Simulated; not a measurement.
# CsO2, PBE: a self-consistent calculation at fixed positions

Program: an electronic-structure code (development build), plane waves with its own PAW datasets. The cell is disordered. It was generated, and needn't be a real material.

## Input

Lengths are in Å, energies in eV and positions fractional. Keys for the starting density, mixing and convergence are left out.

```yaml
crystal:
  lattice:
    - [4.178915, 0.410665, -0.387943]
    - [0.138967, 4.050072, -0.322253]
    - [0.41941, -0.33133, 4.980144]
  atoms:
    - { symbol: Cs, position: [0.778051, 0.501133, 0.129093] }
    - { symbol: O, position: [0.98738, 0.971814, 0.613362] }
    - { symbol: O, position: [0.360965, 0.64126, 0.639983] }
kpoints:
  mp_grid: { grid: [4, 5, 4], shift: [0.0, 0.5, 0.0] }
magnetization:
  spin_polarized: false
scf:
  occupations: { method: fermi_dirac }
  lower_state_search: "off"
hamiltonian:
  pseudopotentials: { kind: paw }
  xc: pbe
basis:
  ecutwfc: 420
```

## Result

- Free energy: -6800.3550 eV per cell, -2266.7850 eV per atom (its zero depends on the PAW datasets)
- Energy extrapolated to zero smearing: -6800.2758 eV per cell
- Valence electrons: 21
- k-points at the start of the run: 42
- Spin: not polarised

Electrons near each atom are the smooth valence density's integral over a sphere (radii in Å: Cs 1.40, O 0.95). The spheres may overlap, only waves up to 11 Å⁻¹ are summed, and the values aren't ionic charges.

| Atom | Electrons |
|---|---|
| Cs 1 | 6.68 |
| O 2 | 5.21 |
| O 3 | 5.21 |

Long-wave Fourier components of the smooth valence density, as its integral over the cell times exp(-iG·r), in electrons:

| h k l | d, Å | Re | Im |
|---|---|---|---|
| 0 0 1 | 4.958 | -3.64 | 3.60 |
| 1 0 0 | 4.176 | 2.71 | 1.29 |
| 0 1 0 | 3.986 | -2.89 | 4.86 |
| 0 1 -1 | 3.346 | -0.85 | -6.29 |
| 1 0 1 | 3.202 | 3.74 | 4.52 |
| 1 0 -1 | 3.187 | -5.98 | 3.97 |
| 1 1 0 | 3.104 | 8.06 | -2.12 |
| 0 1 1 | 2.912 | -6.37 | 0.10 |
| 1 1 -1 | 2.767 | -3.37 | -8.37 |
| 1 -1 0 | 2.704 | 2.97 | 1.38 |
| 1 1 1 | 2.514 | -7.17 | 3.39 |
| 0 0 2 | 2.479 | -0.24 | -8.83 |
| 1 -1 1 | 2.479 | -6.62 | -1.20 |
| 1 -1 -1 | 2.281 | 0.99 | -4.74 |

This state isn't known to be the ground state.
